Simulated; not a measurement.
# Os2Si2Sm, PBEsol: a self-consistent calculation at fixed positions

Program: an electronic-structure code (development build), plane waves with its own PAW datasets. The cell is a known structure type with other elements put in, at an estimated volume. It was generated, and needn't be a real material.

## Input

Lengths are in Å, energies in eV and positions fractional. Keys for the starting density, mixing and convergence are left out.

```yaml
crystal:
  lattice:
    - [0.0, 4.11411, 0.0]
    - [4.11411, 0.0, 0.0]
    - [2.057055, 2.057055, -5.070997]
  atoms:
    - { symbol: Os, position: [0.75, 0.25, 0.5] }
    - { symbol: Os, position: [0.25, 0.75, 0.5] }
    - { symbol: Si, position: [0.375, 0.375, 0.25] }
    - { symbol: Si, position: [0.625, 0.625, 0.75] }
    - { symbol: Sm, position: [0.0, 0.0, 0.0] }
kpoints:
  mp_grid: { grid: [5, 5, 4], shift: [0.0, 0.0, 0.5] }
magnetization:
  spin_polarized: false
scf:
  occupations: { method: cold, width: 0.2851 }
  lower_state_search: "off"
hamiltonian:
  pseudopotentials: { kind: paw }
  xc: pbesol
basis:
  ecutwfc: 420
```

## Result

- Free energy: -31888.7060 eV per cell, -6377.7412 eV per atom (its zero depends on the PAW datasets)
- Energy extrapolated to zero smearing: -31888.5617 eV per cell
- Valence electrons: 56
- k-points at the start of the run: 30
- Spin: not polarised

Electrons near each atom are the smooth valence density's integral over a sphere (radii in Å: Os 1.40, Si 1.40, Sm 1.40). The spheres may overlap, only waves up to 11 Å⁻¹ are summed, and the values aren't ionic charges.

| Atom | Electrons |
|---|---|
| Os 1 | 15.08 |
| Os 2 | 15.08 |
| Si 3 | 4.01 |
| Si 4 | 4.01 |
| Sm 5 | 13.70 |

Long-wave Fourier components of the smooth valence density, as its integral over the cell times exp(-iG·r), in electrons:

| h k l | d, Å | Re | Im |
|---|---|---|---|
| 0 0 1 | 5.071 | -13.6 | 0.00 |
| 0 1 0 | 3.812 | 8.01 | 0.00 |
| 0 1 1 | 3.812 | 8.01 | 0.00 |
| 1 0 0 | 3.812 | 8.01 | 0.00 |
| 1 0 1 | 3.812 | 8.01 | 0.00 |
| 1 1 1 | 2.909 | -7.28 | 0.00 |
| 1 -1 0 | 2.909 | -7.28 | 0.00 |
| 0 1 2 | 2.612 | 8.40 | 0.00 |
| 0 1 -1 | 2.612 | 8.40 | 0.00 |
| 1 0 2 | 2.612 | 8.40 | 0.00 |
| 1 0 -1 | 2.612 | 8.40 | 0.00 |
| 0 0 2 | 2.535 | 20.6 | 0.00 |
| 1 1 0 | 2.523 | 21.8 | 0.00 |
| 1 1 2 | 2.523 | 21.8 | 0.00 |

This state isn't known to be the ground state.
